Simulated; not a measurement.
# Rb2Se4Nb2, PBE: a self-consistent calculation at fixed positions

Program: an electronic-structure code (development build), plane waves with its own PAW datasets. The cell is a known structure type with other elements put in, then strained and with its atoms displaced. It was generated, and needn't be a real material.

## Input

Lengths are in Å, energies in eV and positions fractional. Keys for the starting density, mixing and convergence are left out.

```yaml
crystal:
  lattice:
    - [3.632648, 0.015605, 0.008149]
    - [-1.802809, 3.184419, 0.014076]
    - [0.039901, 0.102623, 17.747241]
  atoms:
    - { symbol: Rb, position: [0.004855, 0.012691, 0.000263] }
    - { symbol: Rb, position: [0.991584, 0.998546, 0.500624] }
    - { symbol: Se, position: [0.340276, 0.668856, 0.152261] }
    - { symbol: Se, position: [0.666772, 0.330982, 0.652411] }
    - { symbol: Se, position: [0.32895, 0.65799, 0.350102] }
    - { symbol: Se, position: [0.670903, 0.332569, 0.847531] }
    - { symbol: Nb, position: [0.996028, 0.985196, 0.249904] }
    - { symbol: Nb, position: [0.01466, 0.990463, 0.748809] }
kpoints:
  mp_grid: { grid: [6, 6, 1], shift: [0.0, 0.5, 0.0] }
magnetization:
  spin_polarized: false
scf:
  occupations: { method: fermi_dirac }
  lower_state_search: "off"
hamiltonian:
  pseudopotentials: { kind: paw }
  xc: pbe
basis:
  ecutwfc: 420
```

## Result

- Free energy: -37522.7197 eV per cell, -4690.3400 eV per atom (its zero depends on the PAW datasets)
- Energy extrapolated to zero smearing: -37522.7141 eV per cell
- Valence electrons: 108
- k-points at the start of the run: 18
- Spin: not polarised

Electrons near each atom are the smooth valence density's integral over a sphere (radii in Å: Rb 1.40, Se 1.40, Nb 1.40). The spheres may overlap, only waves up to 11 Å⁻¹ are summed, and the values aren't ionic charges.

| Atom | Electrons |
|---|---|
| Rb 1 | 7.48 |
| Rb 2 | 7.47 |
| Se 3 | 15.08 |
| Se 4 | 15.09 |
| Se 5 | 15.06 |
| Se 6 | 15.07 |
| Nb 7 | 11.06 |
| Nb 8 | 11.09 |

Long-wave Fourier components of the smooth valence density, as its integral over the cell times exp(-iG·r), in electrons:

| h k l | d, Å | Re | Im |
|---|---|---|---|
| 0 0 1 | 17.746 | -0.28 | 0.18 |
| 0 0 2 | 8.873 | -28.1 | -0.13 |
| 0 0 3 | 5.915 | 0.03 | -0.66 |
| 0 0 4 | 4.437 | -11.2 | 0.78 |
| 0 0 5 | 3.549 | 0.64 | 0.09 |
| 0 1 0 | 3.192 | 0.45 | 0.41 |
| 1 0 0 | 3.169 | 0.68 | -0.12 |
| 0 1 1 | 3.148 | 32.2 | 0.20 |
| 1 -1 0 | 3.146 | 0.52 | -0.56 |
| 0 1 -1 | 3.135 | -31.4 | -0.68 |
| 1 0 1 | 3.125 | -31.0 | 0.33 |
| 1 0 -1 | 3.114 | 30.5 | -0.21 |
| 1 -1 -1 | 3.098 | -32.0 | 0.89 |
| 1 -1 1 | 3.096 | 31.9 | -0.93 |

This state isn't known to be the ground state.
